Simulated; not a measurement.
# Dy2S4Rb2, r2SCAN +U: a self-consistent calculation at fixed positions

Program: an electronic-structure code (development build), plane waves with its own PAW datasets. The cell matches entry 4030798 of the Crystallography Open Database, at 0.965 times its volume per atom.

## Input

Lengths are in Å, energies in eV and positions fractional. Keys for the starting density, mixing and convergence are left out.

```yaml
crystal:
  lattice:
    - [2.00575744, 1.15802357, 7.53723137]
    - [-4.01151489, 2.31604713, 15.07446275]
    - [0.0, -2.31604713, 7.53723137]
  atoms:
    - { symbol: Dy, position: [0.5, 0.25, 0.5], spin: 5.0 }
    - { symbol: Dy, position: [0.5, 0.75, 0.5], spin: -5.0 }
    - { symbol: S, position: [0.2312, 0.1156, 0.2312] }
    - { symbol: S, position: [0.2312, 0.6156, 0.2312] }
    - { symbol: S, position: [0.7688, 0.3844, 0.7688] }
    - { symbol: S, position: [0.7688, 0.8844, 0.7688] }
    - { symbol: Rb, position: [0.0, 0.0, 0.0] }
    - { symbol: Rb, position: [0.0, 0.5, 0.0] }
kpoints:
  mp_grid: { grid: [5, 3, 5], shift: [0.0, 0.0, 0.0] }
magnetization:
  spin_polarized: true
scf:
  occupations: { method: methfessel_paxton, width: 0.0152 }
hamiltonian:
  pseudopotentials: { kind: paw }
  xc: r2scan
  hubbard:
    projectors: all-electron-ortho-atomic
    sites: [{ species: Dy, l: f, u: 4.42, j: 0.64 }]
basis:
  ecutwfc: 500
```

## Result

- Free energy: -31432.7131 eV per cell, -3929.0891 eV per atom (its zero depends on the PAW datasets)
- Energy extrapolated to zero smearing: -31432.7131 eV per cell
- Valence electrons: 82
- k-points at the start of the run: 24
- Spin: collinear
- Total spin moment of the cell: about 0.0 μB

Electrons near each atom are the smooth valence density's integral over a sphere (radii in Å: Dy 1.40, S 1.32, Rb 1.40). The spheres may overlap, only waves up to 11 Å⁻¹ are summed, and the values aren't ionic charges. The spin moments are the program's own, from other spheres that don't overlap.

| Atom | Electrons | Spin moment, μB |
|---|---|---|
| Dy 1 | 17.67 | 4.99 |
| Dy 2 | 17.67 | -4.99 |
| S 3 | 5.45 | -0.01 |
| S 4 | 5.45 | 0.01 |
| S 5 | 5.45 | -0.01 |
| S 6 | 5.45 | 0.01 |
| Rb 7 | 7.50 | 0.00 |
| Rb 8 | 7.50 | 0.00 |

Long-wave Fourier components of the smooth valence density, as its integral over the cell times exp(-iG·r), in electrons:

| h k l | d, Å | Re | Im |
|---|---|---|---|
| 1 2 1 | 7.537 | -28.4 | 0.00 |
| 2 4 2 | 3.769 | 27.9 | 0.00 |
| 0 2 0 | 3.434 | -15.8 | 0.00 |
| 0 0 1 | 3.434 | -15.8 | 0.00 |
| 1 0 0 | 3.434 | -15.8 | 0.00 |
| 1 0 1 | 3.321 | 23.8 | 0.00 |
| 1 2 0 | 3.321 | 23.7 | 0.00 |
| 0 2 1 | 3.321 | 23.7 | 0.00 |
| 1 4 1 | 2.960 | 42.4 | 0.00 |
| 1 2 2 | 2.960 | 42.4 | 0.00 |
| 2 2 1 | 2.960 | 42.4 | 0.00 |
| 2 2 2 | 2.755 | -11.0 | 0.00 |
| 1 4 2 | 2.755 | -10.9 | 0.00 |
| 2 4 1 | 2.755 | -10.9 | 0.00 |

This state isn't known to be the ground state. An open f shell has many self-consistent states, and a run often ends in a higher one.
